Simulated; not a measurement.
# ICsS2O8, PBE with spin-orbit coupling: a self-consistent calculation at fixed positions

Program: an electronic-structure code (development build), plane waves with its own PAW datasets. The cell is a known structure type with other elements put in, at an estimated volume. It was generated, and needn't be a real material.

## Input

Lengths are in Å, energies in eV and positions fractional. Keys for the starting density, mixing and convergence are left out.

```yaml
crystal:
  lattice:
    - [4.364489, 2.764355, 0.0]
    - [4.364489, -2.764355, 0.0]
    - [0.714223, 0.0, -8.382647]
  atoms:
    - { symbol: I, position: [0.0, 0.0, 0.0] }
    - { symbol: Cs, position: [0.0, 0.0, 0.5] }
    - { symbol: S, position: [0.37, 0.37, 0.798] }
    - { symbol: S, position: [0.63, 0.63, 0.202] }
    - { symbol: O, position: [0.2369, 0.2369, 0.9372] }
    - { symbol: O, position: [0.7631, 0.7631, 0.0628] }
    - { symbol: O, position: [0.3124, 0.3124, 0.63] }
    - { symbol: O, position: [0.6876, 0.6876, 0.37] }
    - { symbol: O, position: [0.7071, 0.2411, 0.819] }
    - { symbol: O, position: [0.7589, 0.2929, 0.181] }
    - { symbol: O, position: [0.2929, 0.7589, 0.181] }
    - { symbol: O, position: [0.2411, 0.7071, 0.819] }
kpoints:
  mp_grid: { grid: [4, 4, 2], shift: [0.0, 0.0, 0.5] }
magnetization:
  noncollinear: true
  spin_orbit: true
scf:
  occupations: { method: fermi_dirac, width: 0.025 }
hamiltonian:
  pseudopotentials: { kind: paw_fr }
  xc: pbe
basis:
  ecutwfc: 420
```

## Result

- Free energy: -19524.4046 eV per cell, -1627.0337 eV per atom (its zero depends on the PAW datasets)
- Energy extrapolated to zero smearing: -19524.4002 eV per cell
- Valence electrons: 86
- k-points at the start of the run: 10
- Spin: spinor wavefunctions, with every site's spin moment under 0.01 μB

Electrons near each atom are the smooth valence density's integral over a sphere (radii in Å: I 1.40, Cs 1.40, S 1.32, O 0.95). The spheres may overlap, only waves up to 11 Å⁻¹ are summed, and the values aren't ionic charges.

| Atom | Electrons |
|---|---|
| I 1 | 15.21 |
| Cs 2 | 6.71 |
| S 3 | 8.40 |
| S 4 | 8.40 |
| O 5 | 5.84 |
| O 6 | 5.84 |
| O 7 | 5.78 |
| O 8 | 5.78 |
| O 9 | 5.81 |
| O 10 | 5.81 |
| O 11 | 5.81 |
| O 12 | 5.81 |

Long-wave Fourier components of the smooth valence density, as its integral over the cell times exp(-iG·r), in electrons:

| h k l | d, Å | Re | Im |
|---|---|---|---|
| 0 0 1 | 8.383 | 23.4 | 0.00 |
| 0 1 0 | 4.666 | 7.78 | 0.00 |
| 1 0 0 | 4.666 | 7.78 | 0.00 |
| 1 1 0 | 4.349 | 19.4 | 0.00 |
| 0 0 2 | 4.191 | 4.78 | 0.00 |
| 0 1 1 | 4.158 | 24.7 | 0.00 |
| 1 0 1 | 4.158 | 24.7 | 0.00 |
| 1 1 1 | 4.002 | -5.88 | 0.00 |
| 0 1 -1 | 4.000 | -7.20 | 0.00 |
| 1 0 -1 | 4.000 | -7.20 | 0.00 |
| 1 1 -1 | 3.733 | 26.9 | 0.00 |
| 0 1 2 | 3.191 | 18.7 | 0.00 |
| 1 0 2 | 3.191 | 18.7 | 0.00 |
| 1 1 2 | 3.155 | -2.98 | 0.00 |

This state isn't known to be the ground state.
